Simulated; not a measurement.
# F2, PBE: a self-consistent calculation at fixed positions

Program: an electronic-structure code (development build), plane waves with its own PAW datasets. The system is an isolated atom, molecule or cluster in a periodic box.

## Input

Lengths are in Å, energies in eV and positions fractional. Keys for the starting density, mixing and convergence are left out.

```yaml
crystal:
  lattice:
    - [9.434211, 0.0, 0.0]
    - [0.0, 6.899451, 0.0]
    - [0.0, 0.0, 10.347784]
  atoms:
    - { symbol: F, position: [0.485944, 0.247431, 0.322838] }
    - { symbol: F, position: [0.565289, 0.390252, 0.246239] }
kpoints:
  mp_grid: { grid: [1, 1, 1], shift: [0.0, 0.0, 0.0] }
magnetization:
  spin_polarized: false
scf:
  occupations: { method: fermi_dirac }
  lower_state_search: "off"
hamiltonian:
  pseudopotentials: { kind: paw }
  xc: pbe
basis:
  ecutwfc: 420
```

## Result

- Free energy: -1611.1393 eV per cell, -805.5697 eV per atom (its zero depends on the PAW datasets)
- Energy extrapolated to zero smearing: -1611.1393 eV per cell
- Valence electrons: 14
- k-points at the start of the run: 1
- Spin: not polarised

Electrons near each atom are the smooth valence density's integral over a sphere (radii in Å: F 0.96). The spheres may overlap, only waves up to 11 Å⁻¹ are summed, and the values aren't ionic charges.

| Atom | Electrons |
|---|---|
| F 1 | 6.51 |
| F 2 | 6.51 |

Long-wave Fourier components of the smooth valence density, as its integral over the cell times exp(-iG·r), in electrons:

| h k l | d, Å | Re | Im |
|---|---|---|---|
| 0 0 1 | 10.348 | -2.85 | -12.9 |
| 1 0 0 | 9.434 | -13.0 | 2.11 |
| 1 0 1 | 6.972 | 4.87 | 12.3 |
| 1 0 -1 | 6.972 | 0.66 | -11.7 |
| 0 1 0 | 6.899 | -5.00 | -10.8 |
| 0 1 1 | 5.740 | -10.0 | 7.61 |
| 0 1 -1 | 5.740 | 9.75 | -2.13 |
| 1 1 0 | 5.569 | 5.51 | 8.17 |
| 1 -1 0 | 5.569 | 3.36 | -12.1 |
| 0 0 2 | 5.174 | -10.2 | 4.71 |
| 1 1 1 | 4.904 | 7.73 | -8.12 |
| 1 1 -1 | 4.904 | -6.91 | 2.73 |
| 1 -1 1 | 4.904 | -11.3 | -0.62 |
| 1 -1 -1 | 4.904 | 11.0 | 5.84 |

This state isn't known to be the ground state.
